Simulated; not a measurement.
# ReCaSr2O6, PBE +U: a self-consistent calculation at fixed positions

Program: an electronic-structure code (development build), plane waves with its own PAW datasets. The cell is a known structure type with other elements put in, at an estimated volume. It was generated, and needn't be a real material.

## Input

Lengths are in Å, energies in eV and positions fractional. Keys for the starting density, mixing and convergence are left out.

```yaml
crystal:
  lattice:
    - [0.0, 4.22698058, 4.22698058]
    - [4.22698058, 0.0, 4.22698058]
    - [4.22698058, 4.22698058, 0.0]
  symmetry: { detect: false, time_reversal: true }
  atoms:
    - { symbol: Re, position: [0.0, 0.0, 0.0], spin: 1.0 }
    - { symbol: Ca, position: [0.5, 0.5, 0.5] }
    - { symbol: Sr, position: [0.25, 0.25, 0.25] }
    - { symbol: Sr, position: [0.75, 0.75, 0.75] }
    - { symbol: O, position: [0.769696058, 0.230303942, 0.230303942] }
    - { symbol: O, position: [0.230303942, 0.769696058, 0.769696058] }
    - { symbol: O, position: [0.230303942, 0.769696058, 0.230303942] }
    - { symbol: O, position: [0.769696058, 0.230303942, 0.769696058] }
    - { symbol: O, position: [0.230303942, 0.230303942, 0.769696058] }
    - { symbol: O, position: [0.769696058, 0.769696058, 0.230303942] }
kpoints:
  mp_grid: { grid: [4, 4, 4], shift: [0.0, 0.0, 0.0] }
magnetization:
  spin_polarized: true
scf:
  occupations: { method: gaussian, width: 0.0141 }
hamiltonian:
  pseudopotentials: { kind: paw }
  xc: pbe
  hubbard:
    projectors: all-electron-ortho-atomic
    sites: [{ species: Re, l: d, u_eff: 1.83 }]
basis:
  ecutwfc: 420
```

## Result

- Free energy: -23185.5007 eV per cell, -2318.5501 eV per atom (its zero depends on the PAW datasets)
- Energy extrapolated to zero smearing: -23185.5007 eV per cell
- Valence electrons: 81
- k-points at the start of the run: 36
- Spin: collinear
- Total spin moment of the cell: about 1.0 μB

Electrons near each atom are the smooth valence density's integral over a sphere (radii in Å: Re 1.40, Ca 1.40, Sr 1.40, O 0.95). The spheres may overlap, only waves up to 11 Å⁻¹ are summed, and the values aren't ionic charges. The spin moments are the program's own, from other spheres that don't overlap.

| Atom | Electrons | Spin moment, μB |
|---|---|---|
| Re 1 | 14.41 | 0.50 |
| Ca 2 | 8.79 | 0.01 |
| Sr 3 | 7.91 | 0.01 |
| Sr 4 | 7.91 | 0.01 |
| O 5 | 5.68 | 0.00 |
| O 6 | 5.68 | 0.00 |
| O 7 | 5.68 | 0.00 |
| O 8 | 5.68 | 0.00 |
| O 9 | 5.68 | 0.00 |
| O 10 | 5.68 | 0.00 |

Eigenvalues of the Hubbard occupation matrices (spin up; spin down):

- Re 1 5d: 0.44 0.44 0.63 0.63 0.63; 0.37 0.37 0.37 0.42 0.42

Long-wave Fourier components of the smooth valence density, as its integral over the cell times exp(-iG·r), in electrons:

| h k l | d, Å | Re | Im |
|---|---|---|---|
| 0 0 1 | 4.881 | 7.72 | 0.00 |
| 0 1 0 | 4.881 | 7.72 | 0.00 |
| 1 0 0 | 4.881 | 7.72 | 0.00 |
| 1 1 1 | 4.881 | 7.72 | 0.00 |
| 0 1 1 | 4.227 | 15.9 | 0.00 |
| 1 0 1 | 4.227 | 15.9 | 0.00 |
| 1 1 0 | 4.227 | 15.9 | 0.00 |
| 0 1 -1 | 2.989 | 14.3 | 0.00 |
| 1 0 -1 | 2.989 | 14.3 | 0.00 |
| 1 1 2 | 2.989 | 14.3 | 0.00 |
| 1 2 1 | 2.989 | 14.3 | 0.00 |
| 1 -1 0 | 2.989 | 14.3 | 0.00 |
| 2 1 1 | 2.989 | 14.3 | 0.00 |
| 1 2 2 | 2.549 | 0.78 | 0.00 |

This state isn't known to be the ground state.
